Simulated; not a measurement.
# Al2O8P2, a composed functional: a self-consistent calculation at fixed positions

Program: an electronic-structure code (development build), plane waves with its own PAW datasets. The cell is a slab in vacuum. It was generated, and needn't be a real material.

## Input

Lengths are in Å, energies in eV and positions fractional. Keys for the starting density, mixing and convergence are left out.

```yaml
crystal:
  lattice:
    - [4.921294, 0.0, 0.0]
    - [0.148899, -7.039751, 0.0]
    - [0.0, 0.0, 17.35081]
  atoms:
    - { symbol: Al, position: [0.214508, 0.747428, 0.149852] }
    - { symbol: Al, position: [0.816417, 0.238872, 0.261127] }
    - { symbol: O, position: [0.251194, 0.836224, 0.238303] }
    - { symbol: O, position: [0.76786, 0.341658, 0.173573] }
    - { symbol: O, position: [0.140816, 0.164171, 0.276767] }
    - { symbol: O, position: [0.89079, 0.667429, 0.139587] }
    - { symbol: P, position: [0.309337, 0.016257, 0.010322] }
    - { symbol: P, position: [0.737146, 0.493287, 0.123349] }
    - { symbol: O, position: [0.581074, 0.053931, 0.007363] }
    - { symbol: O, position: [0.435827, 0.553932, 0.139417] }
    - { symbol: O, position: [0.276411, 0.948026, 0.098581] }
    - { symbol: O, position: [0.726751, 0.445343, 0.039499] }
kpoints:
  mp_grid: { grid: [4, 3, 1], shift: [0.0, 0.0, 0.0] }
magnetization:
  spin_polarized: false
scf:
  occupations: { method: methfessel_paxton, width: 0.016 }
  lower_state_search: "off"
hamiltonian:
  pseudopotentials: { kind: paw }
  xc: { exchange: r2scan, correlation: pbe }
basis:
  ecutwfc: 500
```

## Result

- Free energy: -7142.2247 eV per cell, -595.1854 eV per atom (its zero depends on the PAW datasets)
- Energy extrapolated to zero smearing: -7142.2247 eV per cell
- Valence electrons: 64
- k-points at the start of the run: 7
- Spin: not polarised

Electrons near each atom are the smooth valence density's integral over a sphere (radii in Å: Al 1.40, O 0.95, P 1.39). The spheres may overlap, only waves up to 11 Å⁻¹ are summed, and the values aren't ionic charges.

| Atom | Electrons |
|---|---|
| Al 1 | 5.10 |
| Al 2 | 3.07 |
| O 3 | 5.51 |
| O 4 | 6.21 |
| O 5 | 5.55 |
| O 6 | 6.10 |
| P 7 | 7.30 |
| P 8 | 11.10 |
| O 9 | 5.98 |
| O 10 | 5.98 |
| O 11 | 5.93 |
| O 12 | 5.83 |

Long-wave Fourier components of the smooth valence density, as its integral over the cell times exp(-iG·r), in electrons:

| h k l | d, Å | Re | Im |
|---|---|---|---|
| 0 0 1 | 17.351 | 36.2 | -40.1 |
| 0 0 2 | 8.675 | -2.43 | -30.8 |
| 0 1 0 | 7.040 | 0.26 | -0.25 |
| 0 1 1 | 6.523 | -0.03 | 4.98 |
| 0 1 -1 | 6.523 | -2.84 | -1.56 |
| 0 0 3 | 5.784 | -6.02 | -6.49 |
| 0 1 2 | 5.466 | 10.2 | 9.73 |
| 0 1 -2 | 5.466 | -4.11 | -12.2 |
| 1 0 0 | 4.920 | -3.50 | -0.61 |
| 1 0 1 | 4.734 | -12.2 | 2.84 |
| 1 0 -1 | 4.734 | -4.26 | 8.99 |
| 0 1 3 | 4.469 | 19.8 | -1.61 |
| 0 1 -3 | 4.469 | 10.3 | -17.4 |
| 0 0 4 | 4.338 | 1.42 | -1.89 |

This state isn't known to be the ground state.
